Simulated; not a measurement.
# Cd2O, PBE: a self-consistent calculation at fixed positions

Program: an electronic-structure code (development build), plane waves with its own PAW datasets. The cell is a known structure type with other elements put in, at an estimated volume. It was generated, and needn't be a real material.

## Input

Lengths are in Å, energies in eV and positions fractional. Keys for the starting density, mixing and convergence are left out.

```yaml
crystal:
  lattice:
    - [0.0, 2.758052, 2.758052]
    - [2.758052, 0.0, 2.758052]
    - [2.758052, 2.758052, 0.0]
  atoms:
    - { symbol: Cd, position: [0.25, 0.25, 0.25] }
    - { symbol: Cd, position: [0.75, 0.75, 0.75] }
    - { symbol: O, position: [0.5, 0.5, 0.5] }
kpoints:
  mp_grid: { grid: [6, 6, 6], shift: [0.0, 0.0, 0.0] }
magnetization:
  spin_polarized: false
scf:
  occupations: { method: cold, width: 0.0164 }
  lower_state_search: "off"
hamiltonian:
  pseudopotentials: { kind: paw }
  xc: pbe
basis:
  ecutwfc: 420
```

## Result

- Free energy: -17073.7637 eV per cell, -5691.2546 eV per atom (its zero depends on the PAW datasets)
- Energy extrapolated to zero smearing: -17073.7637 eV per cell
- Valence electrons: 46
- k-points at the start of the run: 16
- Spin: not polarised

Electrons near each atom are the smooth valence density's integral over a sphere (radii in Å: Cd 1.40, O 0.95). The spheres may overlap, only waves up to 11 Å⁻¹ are summed, and the values aren't ionic charges.

| Atom | Electrons |
|---|---|
| Cd 1 | 18.96 |
| Cd 2 | 18.96 |
| O 3 | 5.57 |

Long-wave Fourier components of the smooth valence density, as its integral over the cell times exp(-iG·r), in electrons:

| h k l | d, Å | Re | Im |
|---|---|---|---|
| 0 1 0 | 3.185 | -4.57 | 0.00 |
| 1 0 0 | 3.185 | -4.57 | 0.00 |
| 0 0 1 | 3.185 | -4.57 | 0.00 |
| 1 1 1 | 3.185 | -4.57 | 0.00 |
| 0 1 1 | 2.758 | -21.1 | 0.00 |
| 1 0 1 | 2.758 | -21.1 | 0.00 |
| 1 1 0 | 2.758 | -21.1 | 0.00 |
| 1 -1 0 | 1.950 | 20.8 | 0.00 |
| 0 1 -1 | 1.950 | 20.8 | 0.00 |
| 1 0 -1 | 1.950 | 20.8 | 0.00 |
| 1 1 2 | 1.950 | 20.8 | 0.00 |
| 1 2 1 | 1.950 | 20.8 | 0.00 |
| 2 1 1 | 1.950 | 20.8 | 0.00 |
| 1 -1 1 | 1.663 | -2.21 | 0.00 |

This state isn't known to be the ground state.
